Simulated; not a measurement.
# Na2Cr2S4, r2SCAN: a self-consistent calculation at fixed positions

Program: an electronic-structure code (development build), plane waves with its own PAW datasets. The cell matches entry 9012109 of the Crystallography Open Database, at 1.000 times its volume per atom.

## Input

Lengths are in Å, energies in eV and positions fractional. Keys for the starting density, mixing and convergence are left out.

```yaml
crystal:
  lattice:
    - [0.0, 2.05221893, 12.99515982]
    - [-1.77726836, -1.02609947, 12.99515982]
    - [1.77726836, -1.02609947, 12.99515982]
  atoms:
    - { symbol: Na, position: [0.25, 0.25, 0.25], spin: 0.0 }
    - { symbol: Na, position: [0.75, 0.75, 0.75], spin: 0.0 }
    - { symbol: Cr, position: [0.0, 0.0, 0.0], spin: 3.0 }
    - { symbol: Cr, position: [0.5, 0.5, 0.5], spin: -3.0 }
    - { symbol: S, position: [0.1331, 0.1331, 0.1331], spin: 0.0 }
    - { symbol: S, position: [0.6331, 0.6331, 0.6331], spin: 0.0 }
    - { symbol: S, position: [0.3669, 0.3669, 0.3669], spin: 0.0 }
    - { symbol: S, position: [0.8669, 0.8669, 0.8669], spin: 0.0 }
kpoints:
  mp_grid: { grid: [6, 6, 6], shift: [0.5, 0.5, 0.5] }
magnetization:
  spin_polarized: true
scf:
  occupations: { method: fermi_dirac }
hamiltonian:
  pseudopotentials: { kind: paw }
  xc: r2scan
basis:
  ecutwfc: 500
```

## Result

- Free energy: -13376.0603 eV per cell, -1672.0075 eV per atom (its zero depends on the PAW datasets)
- Energy extrapolated to zero smearing: -13376.0602 eV per cell
- Valence electrons: 70
- k-points at the start of the run: 28
- Spin: collinear
- Total spin moment of the cell: about 0.0 μB

Electrons near each atom are the smooth valence density's integral over a sphere (radii in Å: Na 1.40, Cr 1.40, S 1.32). The spheres may overlap, only waves up to 11 Å⁻¹ are summed, and the values aren't ionic charges. The spin moments are the program's own, from other spheres that don't overlap.

| Atom | Electrons | Spin moment, μB |
|---|---|---|
| Na 1 | 8.31 | 0.00 |
| Na 2 | 8.31 | 0.00 |
| Cr 3 | 13.29 | 2.81 |
| Cr 4 | 13.29 | -2.81 |
| S 5 | 5.47 | 0.06 |
| S 6 | 5.47 | -0.06 |
| S 7 | 5.47 | -0.06 |
| S 8 | 5.47 | 0.06 |

Long-wave Fourier components of the smooth valence density, as its integral over the cell times exp(-iG·r), in electrons:

| h k l | d, Å | Re | Im |
|---|---|---|---|
| 2 2 2 | 6.498 | 14.9 | 0.00 |
| 4 4 4 | 3.249 | 23.3 | 0.00 |
| 1 0 1 | 3.041 | 4.33 | 0.00 |
| 1 1 0 | 3.041 | 4.33 | 0.00 |
| 0 1 1 | 3.041 | 4.33 | 0.00 |
| 1 1 2 | 2.935 | 21.5 | 0.00 |
| 1 2 1 | 2.935 | 21.5 | 0.00 |
| 2 1 1 | 2.935 | 21.5 | 0.00 |
| 3 2 3 | 2.603 | 36.7 | 0.00 |
| 2 3 3 | 2.603 | 36.7 | 0.00 |
| 3 3 2 | 2.603 | 36.7 | 0.00 |
| 3 3 4 | 2.416 | 0.66 | 0.00 |
| 3 4 3 | 2.416 | 0.66 | 0.00 |
| 4 3 3 | 2.416 | 0.66 | 0.00 |

This state isn't known to be the ground state.
